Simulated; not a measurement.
# Au2Tl2Cl8, PBE with spin-orbit coupling: a self-consistent calculation at fixed positions

Program: an electronic-structure code (development build), plane waves with its own PAW datasets. The cell is strained, with displaced atoms. It was generated, and needn't be a real material.

## Input

Lengths are in Å, energies in eV and positions fractional. Keys for the starting density, mixing and convergence are left out.

```yaml
crystal:
  lattice:
    - [-0.053392, 5.764519, 0.006043]
    - [6.154222, -2.938622, -0.119711]
    - [2.20023, -0.028406, -9.567889]
  atoms:
    - { symbol: Au, position: [0.99362, 0.491919, 0.510154] }
    - { symbol: Au, position: [0.513767, 0.499913, 0.001321] }
    - { symbol: Tl, position: [0.209519, 0.983246, 0.761618] }
    - { symbol: Tl, position: [0.790817, 0.995739, 0.258213] }
    - { symbol: Cl, position: [0.807067, 0.122725, 0.574605] }
    - { symbol: Cl, position: [0.67173, 0.894062, 0.933167] }
    - { symbol: Cl, position: [0.186039, 0.887456, 0.435738] }
    - { symbol: Cl, position: [0.315328, 0.108038, 0.076429] }
    - { symbol: Cl, position: [0.746219, 0.533233, 0.642209] }
    - { symbol: Cl, position: [0.205735, 0.490716, 0.840401] }
    - { symbol: Cl, position: [0.284865, 0.452257, 0.351077] }
    - { symbol: Cl, position: [0.811616, 0.528671, 0.158135] }
kpoints:
  mp_grid: { grid: [4, 3, 2], shift: [0.0, 0.5, 0.5] }
magnetization:
  noncollinear: true
  spin_orbit: true
scf:
  occupations: { method: gaussian, width: 0.0496 }
hamiltonian:
  pseudopotentials: { kind: paw_fr }
  xc: pbe
basis:
  ecutwfc: 420
```

## Result

- Free energy: -57975.7751 eV per cell, -4831.3146 eV per atom (its zero depends on the PAW datasets)
- Energy extrapolated to zero smearing: -57975.7751 eV per cell
- Valence electrons: 120
- k-points at the start of the run: 12
- Spin: spinor wavefunctions, with every site's spin moment under 0.01 μB

Electrons near each atom are the smooth valence density's integral over a sphere (radii in Å: Au 1.40, Tl 1.40, Cl 1.28). The spheres may overlap, only waves up to 11 Å⁻¹ are summed, and the values aren't ionic charges.

| Atom | Electrons |
|---|---|
| Au 1 | 18.19 |
| Au 2 | 17.90 |
| Tl 3 | 11.10 |
| Tl 4 | 11.10 |
| Cl 5 | 6.30 |
| Cl 6 | 6.18 |
| Cl 7 | 6.19 |
| Cl 8 | 6.19 |
| Cl 9 | 6.43 |
| Cl 10 | 6.18 |
| Cl 11 | 6.15 |
| Cl 12 | 6.22 |

Long-wave Fourier components of the smooth valence density, as its integral over the cell times exp(-iG·r), in electrons:

| h k l | d, Å | Re | Im |
|---|---|---|---|
| 0 0 1 | 9.524 | -0.68 | 0.84 |
| 0 1 0 | 5.945 | -16.7 | 0.40 |
| 0 1 1 | 5.702 | -0.58 | 0.63 |
| 1 -1 0 | 5.223 | 4.51 | -2.14 |
| 1 0 0 | 5.151 | 6.69 | 1.75 |
| 1 -1 -1 | 4.803 | 23.1 | 2.59 |
| 0 0 2 | 4.762 | 17.5 | -0.74 |
| 1 0 1 | 4.741 | -24.8 | 0.72 |
| 0 1 -1 | 4.570 | 2.63 | 2.57 |
| 1 -1 1 | 4.384 | 40.0 | -5.63 |
| 1 0 -1 | 4.346 | -44.1 | -2.11 |
| 0 1 2 | 4.254 | -37.7 | 2.61 |
| 1 -1 -2 | 3.725 | 11.6 | -4.32 |
| 1 0 2 | 3.693 | 11.2 | -0.28 |

This state isn't known to be the ground state.
